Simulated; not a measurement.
# Tb2As4Cu2, a composed functional: a self-consistent calculation at fixed positions

Program: an electronic-structure code (development build), plane waves with its own PAW datasets. The cell is strained, with displaced atoms. It was generated, and needn't be a real material.

## Input

Lengths are in Å, energies in eV and positions fractional. Keys for the starting density, mixing and convergence are left out.

```yaml
crystal:
  lattice:
    - [3.939275, -0.025625, -0.076257]
    - [-0.025625, 3.751341, 0.023283]
    - [-0.193546, 0.059095, 9.901716]
  atoms:
    - { symbol: Tb, position: [0.279268, 0.243761, 0.250098] }
    - { symbol: Tb, position: [0.744418, 0.716411, 0.771145] }
    - { symbol: As, position: [0.750495, 0.260905, 0.995394] }
    - { symbol: As, position: [0.227437, 0.709118, 0.991754] }
    - { symbol: As, position: [0.753999, 0.733056, 0.341256] }
    - { symbol: As, position: [0.297722, 0.230022, 0.657346] }
    - { symbol: Cu, position: [0.761704, 0.231668, 0.494352] }
    - { symbol: Cu, position: [0.282857, 0.744036, 0.515592] }
kpoints:
  mp_grid: { grid: [5, 5, 2], shift: [0.5, 0.0, 0.5] }
magnetization:
  spin_polarized: false
scf:
  occupations: { method: fermi_dirac }
  lower_state_search: "off"
hamiltonian:
  pseudopotentials: { kind: paw }
  xc: { exchange: pbe, correlation: none }
basis:
  ecutwfc: 420
```

## Result

- Free energy: -52099.2117 eV per cell, -6512.4015 eV per atom (its zero depends on the PAW datasets)
- Energy extrapolated to zero smearing: -52098.7957 eV per cell
- Valence electrons: 136
- k-points at the start of the run: 25
- Spin: not polarised

Electrons near each atom are the smooth valence density's integral over a sphere (radii in Å: Tb 1.40, As 1.40, Cu 1.40). The spheres may overlap, only waves up to 11 Å⁻¹ are summed, and the values aren't ionic charges.

| Atom | Electrons |
|---|---|
| Tb 1 | 16.95 |
| Tb 2 | 17.01 |
| As 3 | 14.15 |
| As 4 | 14.15 |
| As 5 | 14.40 |
| As 6 | 14.43 |
| Cu 7 | 18.81 |
| Cu 8 | 18.84 |

Long-wave Fourier components of the smooth valence density, as its integral over the cell times exp(-iG·r), in electrons:

| h k l | d, Å | Re | Im |
|---|---|---|---|
| 0 0 1 | 9.896 | -21.4 | 2.08 |
| 0 0 2 | 4.948 | 18.5 | 3.92 |
| 1 0 0 | 3.937 | -6.67 | 1.20 |
| 0 1 0 | 3.751 | -4.54 | -0.49 |
| 1 0 -1 | 3.708 | 10.8 | 2.73 |
| 1 0 1 | 3.610 | 0.05 | 0.00 |
| 0 1 1 | 3.521 | -14.6 | 0.06 |
| 0 1 -1 | 3.494 | 4.03 | 2.74 |
| 0 0 3 | 3.299 | 7.81 | 6.62 |
| 1 0 -2 | 3.140 | 28.5 | -3.25 |
| 1 0 2 | 3.024 | -21.4 | 4.24 |
| 0 1 2 | 3.006 | -18.2 | -2.90 |
| 0 1 -2 | 2.972 | 17.5 | 2.83 |
| 1 -1 0 | 2.733 | -6.99 | -2.99 |

This state isn't known to be the ground state.
